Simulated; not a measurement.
# Tl2O9AlNb2, PBE: a self-consistent calculation at fixed positions

Program: an electronic-structure code (development build), plane waves with its own PAW datasets. The cell is a known structure type with other elements put in, at an estimated volume. It was generated, and needn't be a real material.

## Input

Lengths are in Å, energies in eV and positions fractional. Keys for the starting density, mixing and convergence are left out.

```yaml
crystal:
  lattice:
    - [-2.683187, 2.688561, 0.0]
    - [2.683187, 0.0, 12.473009]
    - [2.683187, 2.688561, 0.0]
  atoms:
    - { symbol: Tl, position: [0.202, 0.404, 0.798] }
    - { symbol: Tl, position: [0.798, 0.596, 0.202] }
    - { symbol: O, position: [0.25, 0.5, 0.25] }
    - { symbol: O, position: [0.5, 0.0, 0.5] }
    - { symbol: Al, position: [0.0, 0.0, 0.0] }
    - { symbol: O, position: [0.088, 0.176, 0.412] }
    - { symbol: O, position: [0.412, 0.824, 0.088] }
    - { symbol: Nb, position: [0.412, 0.824, 0.588] }
    - { symbol: Nb, position: [0.588, 0.176, 0.412] }
    - { symbol: O, position: [0.324, 0.648, 0.676] }
    - { symbol: O, position: [0.676, 0.352, 0.324] }
    - { symbol: O, position: [0.912, 0.824, 0.588] }
    - { symbol: O, position: [0.588, 0.176, 0.912] }
    - { symbol: O, position: [0.75, 0.5, 0.75] }
kpoints:
  mp_grid: { grid: [5, 2, 5], shift: [0.5, 0.0, 0.5] }
magnetization:
  spin_polarized: false
scf:
  occupations: { method: fermi_dirac }
  lower_state_search: "off"
hamiltonian:
  pseudopotentials: { kind: paw }
  xc: pbe
basis:
  ecutwfc: 420
```

## Result

- Free energy: -37632.1265 eV per cell, -2688.0090 eV per atom (its zero depends on the PAW datasets)
- Energy extrapolated to zero smearing: -37632.0320 eV per cell
- Valence electrons: 109
- k-points at the start of the run: 18
- Spin: not polarised

Electrons near each atom are the smooth valence density's integral over a sphere (radii in Å: Tl 1.40, O 0.95, Al 1.40, Nb 1.40). The spheres may overlap, only waves up to 11 Å⁻¹ are summed, and the values aren't ionic charges.

| Atom | Electrons |
|---|---|
| Tl 1 | 11.18 |
| Tl 2 | 11.18 |
| O 3 | 5.58 |
| O 4 | 5.58 |
| Al 5 | 1.50 |
| O 6 | 5.82 |
| O 7 | 5.82 |
| Nb 8 | 12.22 |
| Nb 9 | 12.22 |
| O 10 | 5.46 |
| O 11 | 5.46 |
| O 12 | 5.82 |
| O 13 | 5.82 |
| O 14 | 5.58 |

Long-wave Fourier components of the smooth valence density, as its integral over the cell times exp(-iG·r), in electrons:

| h k l | d, Å | Re | Im |
|---|---|---|---|
| 0 1 0 | 12.473 | -9.12 | 0.00 |
| 0 2 0 | 6.237 | -2.96 | 0.00 |
| 0 3 0 | 4.158 | -27.8 | 0.00 |
| 0 0 1 | 3.755 | -17.5 | 0.00 |
| 0 1 1 | 3.755 | -17.5 | 0.00 |
| 1 0 0 | 3.755 | -17.5 | 0.00 |
| 1 -1 0 | 3.755 | -17.5 | 0.00 |
| 0 1 -1 | 3.455 | -5.58 | 0.00 |
| 0 2 1 | 3.455 | -5.58 | 0.00 |
| 1 1 0 | 3.455 | -5.58 | 0.00 |
| 1 -2 0 | 3.455 | -5.58 | 0.00 |
| 0 4 0 | 3.118 | -13.4 | 0.00 |
| 0 2 -1 | 3.022 | 15.6 | 0.00 |
| 0 3 1 | 3.022 | 15.6 | 0.00 |

This state isn't known to be the ground state.
